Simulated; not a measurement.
# Ni2N2, PBE: a self-consistent calculation at fixed positions

Program: an electronic-structure code (development build), plane waves with its own PAW datasets. The cell is a known structure type with other elements put in, at an estimated volume. It was generated, and needn't be a real material.

## Input

Lengths are in Å, energies in eV and positions fractional. Keys for the starting density, mixing and convergence are left out.

```yaml
crystal:
  lattice:
    - [2.16026606, 2.16026606, 0.0]
    - [-2.16026606, 2.16026606, 0.0]
    - [0.0, 0.0, 4.32053212]
  atoms:
    - { symbol: Ni, position: [0.0, 0.0, 0.0], spin: 3.0 }
    - { symbol: Ni, position: [0.5, 0.5, 0.5], spin: 3.0 }
    - { symbol: "N", position: [0.5, 0.0, 0.25] }
    - { symbol: "N", position: [0.0, 0.5, 0.75] }
kpoints:
  mp_grid: { grid: [6, 6, 4], shift: [0.5, 0.5, 0.0] }
magnetization:
  spin_polarized: true
scf:
  occupations: { method: fermi_dirac, width: 0.0186 }
hamiltonian:
  pseudopotentials: { kind: paw }
  xc: pbe
basis:
  ecutwfc: 420
```

## Result

- Free energy: -12445.6363 eV per cell, -3111.4091 eV per atom (its zero depends on the PAW datasets)
- Energy extrapolated to zero smearing: -12445.6338 eV per cell
- Valence electrons: 46
- k-points at the start of the run: 18
- Spin: collinear, with every site's spin moment under 0.01 μB

Electrons near each atom are the smooth valence density's integral over a sphere (radii in Å: Ni 1.38, N 1.02). The spheres may overlap, only waves up to 11 Å⁻¹ are summed, and the values aren't ionic charges.

| Atom | Electrons |
|---|---|
| Ni 1 | 18.59 |
| Ni 2 | 18.59 |
| N 3 | 4.92 |
| N 4 | 4.92 |

Long-wave Fourier components of the smooth valence density, as its integral over the cell times exp(-iG·r), in electrons:

| h k l | d, Å | Re | Im |
|---|---|---|---|
| 0 1 1 | 2.494 | 24.4 | -5.62 |
| 0 1 -1 | 2.494 | 24.4 | 5.62 |
| 1 0 1 | 2.494 | 24.4 | 5.62 |
| 1 0 -1 | 2.494 | 24.4 | -5.62 |
| 0 0 2 | 2.160 | 17.6 | 0.00 |
| 1 1 0 | 2.160 | 17.6 | 0.00 |
| 1 -1 0 | 2.160 | 17.6 | 0.00 |
| 0 2 0 | 1.528 | 18.1 | 0.00 |
| 1 1 2 | 1.528 | 18.1 | 0.00 |
| 1 1 -2 | 1.528 | 18.1 | 0.00 |
| 1 -1 2 | 1.528 | 18.1 | 0.00 |
| 1 -1 -2 | 1.528 | 18.1 | 0.00 |
| 2 0 0 | 1.528 | 18.1 | 0.00 |
| 0 1 3 | 1.303 | 12.8 | 1.23 |

This state isn't known to be the ground state.
